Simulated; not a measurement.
# Sr2H2Ge2Ga2, a composed functional: a self-consistent calculation at fixed positions

Program: an electronic-structure code (development build), plane waves with its own PAW datasets. The cell is a known structure type with other elements put in, at an estimated volume, with no exact symmetry. It was generated, and needn't be a real material.

## Input

Lengths are in Å, energies in eV and positions fractional. Keys for the starting density, mixing and convergence are left out.

```yaml
crystal:
  lattice:
    - [4.28034451, -0.12798923, -4.98952419]
    - [-2.11837503, 3.6973556, 0.11269972]
    - [4.18156198, 0.12129521, 4.9055909]
  atoms:
    - { symbol: Sr, position: [0.004859, 0.977413, 0.990396] }
    - { symbol: Sr, position: [0.511654, 0.993174, 0.499631] }
    - { symbol: H, position: [0.375397, 0.317431, 0.282106] }
    - { symbol: H, position: [0.880008, 0.353395, 0.79569] }
    - { symbol: Ge, position: [0.456479, 0.666432, 0.877388] }
    - { symbol: Ge, position: [0.947333, 0.684368, 0.375106] }
    - { symbol: Ga, position: [0.060095, 0.364598, 0.61685] }
    - { symbol: Ga, position: [0.539118, 0.298554, 0.105708] }
kpoints:
  mp_grid: { grid: [3, 5, 3], shift: [0.5, 0.0, 0.5] }
magnetization:
  spin_polarized: false
scf:
  occupations: { method: methfessel_paxton, width: 0.0203 }
  lower_state_search: "off"
hamiltonian:
  pseudopotentials: { kind: paw }
  xc: { exchange: { b88: 0.68, pbe: 0.32 }, correlation: lyp }
basis:
  ecutwfc: 420
```

## Result

- Free energy: -23323.4177 eV per cell, -2915.4272 eV per atom (its zero depends on the PAW datasets)
- Energy extrapolated to zero smearing: -23323.4177 eV per cell
- Valence electrons: 76
- k-points at the start of the run: 23
- Spin: not polarised

Electrons near each atom are the smooth valence density's integral over a sphere (radii in Å: Sr 1.40, H 0.66, Ge 1.40, Ga 1.40). The spheres may overlap, only waves up to 11 Å⁻¹ are summed, and the values aren't ionic charges.

| Atom | Electrons |
|---|---|
| Sr 1 | 8.11 |
| Sr 2 | 8.07 |
| H 3 | 0.71 |
| H 4 | 0.71 |
| Ge 5 | 13.13 |
| Ge 6 | 13.06 |
| Ga 7 | 12.24 |
| Ga 8 | 12.28 |

Long-wave Fourier components of the smooth valence density, as its integral over the cell times exp(-iG·r), in electrons:

| h k l | d, Å | Re | Im |
|---|---|---|---|
| 0 0 1 | 5.914 | 0.71 | 0.93 |
| 1 0 0 | 5.871 | -0.61 | -0.44 |
| 1 0 -1 | 4.942 | -26.3 | 0.50 |
| 1 -1 0 | 3.987 | -1.08 | -1.42 |
| 0 1 -1 | 3.836 | 2.13 | 1.44 |
| 0 1 0 | 3.692 | -8.99 | 1.88 |
| 1 -1 1 | 3.672 | -11.5 | -2.57 |
| 1 0 1 | 3.669 | -10.4 | -1.02 |
| 1 -1 -1 | 3.031 | 39.3 | 0.04 |
| 1 0 -2 | 3.014 | 0.27 | -0.24 |
| 2 -1 0 | 3.009 | 12.4 | -3.70 |
| 2 0 -1 | 2.997 | -0.26 | 0.94 |
| 0 0 2 | 2.957 | 11.1 | 2.82 |
| 2 0 0 | 2.936 | 39.3 | 0.95 |

This state isn't known to be the ground state.
